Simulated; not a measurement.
# MnRh, HSE06: a self-consistent calculation at fixed positions

Program: an electronic-structure code (development build), plane waves with its own PAW datasets. The cell is a known structure type with other elements put in, then strained and with its atoms displaced. It was generated, and needn't be a real material.

## Input

Lengths are in Å, energies in eV and positions fractional. Keys for the starting density, mixing and convergence are left out.

```yaml
crystal:
  lattice:
    - [0.01153, 2.373081, 2.427712]
    - [2.449471, 0.006858, 2.432384]
    - [2.391071, 2.319354, 0.065257]
  atoms:
    - { symbol: Mn, position: [0.025758, 0.976481, 0.003437], spin: 4.5 }
    - { symbol: Rh, position: [0.514028, 0.490334, 0.499106], spin: 1.0 }
kpoints:
  mp_grid: { grid: [6, 6, 7], shift: [0, 0, 0] }
magnetization:
  spin_polarized: true
scf:
  occupations: { method: fermi_dirac, width: 0.0299 }
hamiltonian:
  pseudopotentials: { kind: paw }
  xc: hse06
basis:
  ecutwfc: 420
```

## Result

- Free energy: -10301.7290 eV per cell, -5150.8645 eV per atom (its zero depends on the PAW datasets)
- Energy extrapolated to zero smearing: -10301.7282 eV per cell
- Valence electrons: 32
- k-points at the start of the run: 128
- Spin: collinear
- Total spin moment of the cell: about 4.3 μB

Electrons near each atom are the smooth valence density's integral over a sphere (radii in Å: Mn 1.40, Rh 1.40). The spheres may overlap, only waves up to 11 Å⁻¹ are summed, and the values aren't ionic charges. The spin moments are the program's own, from other spheres that don't overlap.

| Atom | Electrons | Spin moment, μB |
|---|---|---|
| Mn 1 | 14.90 | 3.82 |
| Rh 2 | 16.75 | 0.17 |

Long-wave Fourier components of the smooth valence density, as its integral over the cell times exp(-iG·r), in electrons:

| h k l | d, Å | Re | Im |
|---|---|---|---|
| 1 1 1 | 2.784 | -0.23 | -0.13 |
| 0 1 0 | 2.773 | -0.30 | 0.85 |
| 1 0 0 | 2.768 | -0.30 | -0.71 |
| 0 0 1 | 2.685 | -0.12 | -0.27 |
| 0 1 1 | 2.413 | 17.4 | 1.69 |
| 1 1 0 | 2.396 | 17.4 | -0.36 |
| 1 0 1 | 2.342 | 16.8 | -2.27 |
| 1 2 1 | 1.726 | 11.5 | 0.92 |
| 1 -1 0 | 1.698 | 10.9 | -2.65 |
| 2 1 1 | 1.697 | 11.1 | -1.77 |
| 1 0 -1 | 1.676 | 11.0 | -1.32 |
| 1 1 2 | 1.664 | 10.9 | -0.43 |
| 0 1 -1 | 1.653 | 10.7 | 1.28 |
| 0 2 1 | 1.467 | 1.36 | 0.92 |

This state isn't known to be the ground state.
